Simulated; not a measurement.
# Bi2IO4Lu, a composed functional: a self-consistent calculation at fixed positions

Program: an electronic-structure code (development build), plane waves with its own PAW datasets. The cell is strained, with displaced atoms. It was generated, and needn't be a real material.

## Input

Lengths are in Å, energies in eV and positions fractional. Keys for the starting density, mixing and convergence are left out.

```yaml
crystal:
  lattice:
    - [3.865499, 0.053204, -0.006113]
    - [0.053204, 3.914575, 0.028755]
    - [-0.015072, 0.070891, 9.569791]
  atoms:
    - { symbol: Bi, position: [0.506166, 0.518973, 0.7535] }
    - { symbol: Bi, position: [0.539349, 0.468124, 0.257678] }
    - { symbol: I, position: [0.99789, 0.036414, 0.507512] }
    - { symbol: O, position: [0.477792, 0.015322, 0.886116] }
    - { symbol: O, position: [0.966466, 0.460806, 0.862905] }
    - { symbol: O, position: [0.540703, 0.95633, 0.127818] }
    - { symbol: O, position: [0.989894, 0.519833, 0.122434] }
    - { symbol: Lu, position: [0.009708, 0.04934, 0.004381] }
kpoints:
  mp_grid: { grid: [5, 5, 2], shift: [0.5, 0.5, 0.5] }
magnetization:
  spin_polarized: false
scf:
  occupations: { method: fermi_dirac, width: 0.0214 }
  lower_state_search: "off"
hamiltonian:
  pseudopotentials: { kind: paw }
  xc:
    exchange: { pbe: { weight: 1.0, kappa: 1.169, mu: 0.2403 } }
    correlation: lda
basis:
  ecutwfc: 420
```

## Result

- Free energy: -49851.3472 eV per cell, -6231.4184 eV per atom (its zero depends on the PAW datasets)
- Energy extrapolated to zero smearing: -49851.3472 eV per cell
- Valence electrons: 96
- k-points at the start of the run: 25
- Spin: not polarised

Electrons near each atom are the smooth valence density's integral over a sphere (radii in Å: Bi 1.40, I 1.40, O 0.95, Lu 1.40). The spheres may overlap, only waves up to 11 Å⁻¹ are summed, and the values aren't ionic charges.

| Atom | Electrons |
|---|---|
| Bi 1 | 12.76 |
| Bi 2 | 12.68 |
| I 3 | 15.21 |
| O 4 | 5.75 |
| O 5 | 5.82 |
| O 6 | 5.73 |
| O 7 | 5.75 |
| Lu 8 | 23.24 |

Long-wave Fourier components of the smooth valence density, as its integral over the cell times exp(-iG·r), in electrons:

| h k l | d, Å | Re | Im |
|---|---|---|---|
| 0 0 1 | 9.569 | 24.0 | 0.12 |
| 0 0 2 | 4.785 | 12.3 | -1.01 |
| 0 1 0 | 3.913 | 11.3 | -9.29 |
| 1 0 0 | 3.864 | 12.6 | 3.70 |
| 0 1 1 | 3.641 | 7.05 | -3.30 |
| 0 1 -1 | 3.603 | 7.67 | -2.22 |
| 1 0 -1 | 3.587 | 4.54 | -0.36 |
| 1 0 1 | 3.579 | 9.87 | 0.10 |
| 0 0 3 | 3.190 | -5.45 | -0.25 |
| 0 1 2 | 3.051 | 46.4 | -9.59 |
| 1 0 -2 | 3.011 | 41.1 | -0.14 |
| 0 1 -2 | 3.007 | 39.9 | -4.19 |
| 1 0 2 | 3.001 | 42.7 | -6.51 |
| 1 1 0 | 2.788 | 22.1 | -11.4 |

This state isn't known to be the ground state.
